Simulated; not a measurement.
# F6TiAg, r2SCAN: a self-consistent calculation at fixed positions

Program: an electronic-structure code (development build), plane waves with its own PAW datasets. The cell is strained, with displaced atoms. It was generated, and needn't be a real material.

## Input

Lengths are in Å, energies in eV and positions fractional. Keys for the starting density, mixing and convergence are left out.

```yaml
crystal:
  lattice:
    - [5.060518, 0.061136, 0.050267]
    - [-2.359055, 4.480528, -0.04657]
    - [-0.111934, -3.004565, 4.999026]
  atoms:
    - { symbol: F, position: [0.569865, 0.425554, 0.738672] }
    - { symbol: F, position: [0.43832, 0.612721, 0.295642] }
    - { symbol: Ti, position: [0.516736, 0.039113, 0.50996] }
    - { symbol: F, position: [0.260997, 0.860438, 0.706986] }
    - { symbol: F, position: [0.730509, 0.092174, 0.231158] }
    - { symbol: F, position: [0.874173, 0.124357, 0.693025] }
    - { symbol: F, position: [0.107772, 0.837828, 0.246462] }
    - { symbol: Ag, position: [0.026934, 0.018488, 0.030433] }
kpoints:
  mp_grid: { grid: [4, 5, 4], shift: [0.0, 0.5, 0.5] }
magnetization:
  spin_polarized: false
scf:
  occupations: { method: fermi_dirac }
  lower_state_search: "off"
hamiltonian:
  pseudopotentials: { kind: paw }
  xc: r2scan
basis:
  ecutwfc: 500
```

## Result

- Free energy: -14970.1402 eV per cell, -1871.2675 eV per atom (its zero depends on the PAW datasets)
- Energy extrapolated to zero smearing: -14970.0753 eV per cell
- Valence electrons: 73
- k-points at the start of the run: 40
- Spin: not polarised

Electrons near each atom are the smooth valence density's integral over a sphere (radii in Å: F 0.96, Ti 1.40, Ag 1.40). The spheres may overlap, only waves up to 11 Å⁻¹ are summed, and the values aren't ionic charges.

| Atom | Electrons |
|---|---|
| F 1 | 6.81 |
| F 2 | 6.78 |
| Ti 3 | 12.72 |
| F 4 | 6.71 |
| F 5 | 6.74 |
| F 6 | 6.72 |
| F 7 | 6.72 |
| Ag 8 | 17.92 |

Long-wave Fourier components of the smooth valence density, as the integral over the cell of the density times exp(-iG·r), in electrons:

| h k l | d, Å | Re | Im |
|---|---|---|---|
| 0 0 1 | 4.984 | 0.91 | -2.80 |
| 1 0 0 | 4.323 | 2.82 | -0.85 |
| 0 1 -1 | 4.322 | -1.92 | 3.14 |
| 1 -1 0 | 4.136 | 3.19 | -0.12 |
| 0 1 0 | 3.853 | 28.7 | -0.14 |
| 1 0 -1 | 3.847 | 24.0 | 1.64 |
| 1 -1 1 | 3.758 | 27.9 | -3.88 |
| 1 0 1 | 2.887 | 17.9 | -4.82 |
| 0 1 -2 | 2.884 | 16.9 | 6.49 |
| 1 -1 -1 | 2.811 | 12.7 | 0.46 |
| 1 1 -1 | 2.642 | 5.51 | -2.66 |
| 1 -2 1 | 2.529 | 3.81 | -0.61 |
| 2 -1 0 | 2.527 | 2.39 | -1.75 |
| 0 0 2 | 2.492 | -10.4 | -9.95 |

This state isn't known to be the ground state.
